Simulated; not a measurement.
# Rh2SnV, PBE0: a self-consistent calculation at fixed positions

Program: an electronic-structure code (development build), plane waves with its own PAW datasets. The cell is a known structure type with other elements put in, at an estimated volume. It was generated, and needn't be a real material.

## Input

Lengths are in Å, energies in eV and positions fractional. Keys for the starting density, mixing and convergence are left out.

```yaml
crystal:
  lattice:
    - [0.0, 3.12193468, 3.12193468]
    - [3.12193468, 0.0, 3.12193468]
    - [3.12193468, 3.12193468, 0.0]
  atoms:
    - { symbol: Rh, position: [0.25, 0.25, 0.25], spin: 1.0 }
    - { symbol: Rh, position: [0.75, 0.75, 0.75], spin: 1.0 }
    - { symbol: Sn, position: [0.5, 0.5, 0.5] }
    - { symbol: V, position: [0.0, 0.0, 0.0], spin: 2.0 }
kpoints:
  mp_grid: { grid: [3, 3, 3], shift: [0, 0, 0] }
magnetization:
  spin_polarized: true
scf:
  occupations: { method: gaussian, width: 0.0118 }
hamiltonian:
  pseudopotentials: { kind: paw }
  xc: pbe0
basis:
  ecutwfc: 420
```

## Result

The hybrid ran on the mesh above. Its free energy and density were then corrected to a 5×5×5 mesh, by adding the change that a PBE run showed between the two meshes.

- Free energy: -21749.9382 eV per cell, -5437.4846 eV per atom (its zero depends on the PAW datasets)
- Valence electrons: 61
- Spin: collinear
- Total spin moment of the cell: about 3.0 μB

Electrons near each atom are the smooth valence density's integral over a sphere (radii in Å: Rh 1.40, Sn 1.40, V 1.40). The spheres may overlap, only waves up to 11 Å⁻¹ are summed, and the values aren't ionic charges. The spin moments are the program's own, from other spheres that don't overlap.

| Atom | Electrons | Spin moment, μB |
|---|---|---|
| Rh 1 | 16.48 | 0.29 |
| Rh 2 | 16.48 | 0.29 |
| Sn 3 | 12.53 | -0.02 |
| V 4 | 12.13 | 1.95 |

Long-wave Fourier components of the smooth valence density, as the integral over the cell of the density times exp(-iG·r), in electrons:

| h k l | d, Å | Re | Im |
|---|---|---|---|
| 0 1 0 | 3.605 | -0.02 | 0.00 |
| 1 0 0 | 3.605 | -0.02 | 0.00 |
| 0 0 1 | 3.605 | -0.02 | 0.00 |
| 1 1 1 | 3.605 | -0.02 | 0.00 |
| 0 1 1 | 3.122 | -5.25 | 0.00 |
| 1 0 1 | 3.122 | -5.26 | 0.00 |
| 1 1 0 | 3.122 | -5.26 | 0.00 |
| 0 1 -1 | 2.208 | 27.6 | 0.00 |
| 1 0 -1 | 2.208 | 27.6 | 0.00 |
| 1 1 2 | 2.208 | 27.6 | 0.00 |
| 1 2 1 | 2.208 | 27.6 | 0.00 |
| 1 -1 0 | 2.208 | 27.6 | 0.00 |
| 2 1 1 | 2.208 | 27.6 | 0.00 |
| 0 2 1 | 1.883 | 0.52 | 0.00 |

This state isn't known to be the ground state. The atoms' spin moments are those before the correction to the finer mesh.
